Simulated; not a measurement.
# O2Se2La2Cu2, a composed functional +U: a self-consistent calculation at fixed positions

Program: an electronic-structure code (development build), plane waves with its own PAW datasets. The cell is a known structure type with other elements put in, at an estimated volume. It was generated, and needn't be a real material.

## Input

Lengths are in Å, energies in eV and positions fractional. Keys for the starting density, mixing and convergence are left out.

```yaml
crystal:
  lattice:
    - [4.078173, 0.0, 0.0]
    - [0.0, 4.078173, 0.0]
    - [0.0, 0.0, 8.692037]
  atoms:
    - { symbol: O, position: [0.25, 0.75, 0.0] }
    - { symbol: O, position: [0.75, 0.25, 0.0] }
    - { symbol: Se, position: [0.25, 0.25, 0.661] }
    - { symbol: Se, position: [0.75, 0.75, 0.339] }
    - { symbol: La, position: [0.25, 0.25, 0.1478] }
    - { symbol: La, position: [0.75, 0.75, 0.8522] }
    - { symbol: Cu, position: [0.25, 0.75, 0.5] }
    - { symbol: Cu, position: [0.75, 0.25, 0.5] }
kpoints:
  mp_grid: { grid: [5, 5, 2], shift: [0.0, 0.0, 0.0] }
magnetization:
  spin_polarized: false
scf:
  occupations: { method: fermi_dirac }
  lower_state_search: "off"
hamiltonian:
  pseudopotentials: { kind: paw }
  xc: { exchange: r2scan, correlation: pbe }
  hubbard:
    projectors: all-electron-ortho-atomic
    sites: [{ species: Cu, l: d, u_eff: 5.95 }]
basis:
  ecutwfc: 500
```

## Result

- Free energy: -37893.8182 eV per cell, -4736.7273 eV per atom (its zero depends on the PAW datasets)
- Energy extrapolated to zero smearing: -37893.8182 eV per cell
- Valence electrons: 104
- k-points at the start of the run: 12
- Spin: not polarised

Electrons near each atom are the smooth valence density's integral over a sphere (radii in Å: O 0.95, Se 1.40, La 1.40, Cu 1.40). The spheres may overlap, only waves up to 11 Å⁻¹ are summed, and the values aren't ionic charges.

| Atom | Electrons |
|---|---|
| O 1 | 5.75 |
| O 2 | 5.75 |
| Se 3 | 15.23 |
| Se 4 | 15.23 |
| La 5 | 8.22 |
| La 6 | 8.22 |
| Cu 7 | 18.60 |
| Cu 8 | 18.60 |

Eigenvalues of the Hubbard occupation matrices (for one spin):

- Cu 7 3d: 0.99 0.99 0.99 0.99 0.99
- Cu 8 3d: 0.99 0.99 0.99 0.99 0.99

Long-wave Fourier components of the smooth valence density, as its integral over the cell times exp(-iG·r), in electrons:

| h k l | d, Å | Re | Im |
|---|---|---|---|
| 0 0 1 | 8.692 | -29.6 | 0.00 |
| 0 0 2 | 4.346 | 28.9 | 0.00 |
| 0 1 1 | 3.692 | 12.3 | 0.00 |
| 0 1 -1 | 3.692 | -12.3 | 0.00 |
| 1 0 1 | 3.692 | 12.3 | 0.00 |
| 1 0 -1 | 3.692 | -12.3 | 0.00 |
| 0 1 2 | 2.974 | -27.1 | 0.00 |
| 0 1 -2 | 2.974 | 27.1 | 0.00 |
| 1 0 2 | 2.974 | -27.1 | 0.00 |
| 1 0 -2 | 2.974 | 27.1 | 0.00 |
| 0 0 3 | 2.897 | -5.74 | 0.00 |
| 1 1 0 | 2.884 | 8.98 | 0.00 |
| 1 -1 0 | 2.884 | -8.98 | 0.00 |
| 1 1 1 | 2.737 | -12.6 | 0.00 |

This state isn't known to be the ground state.
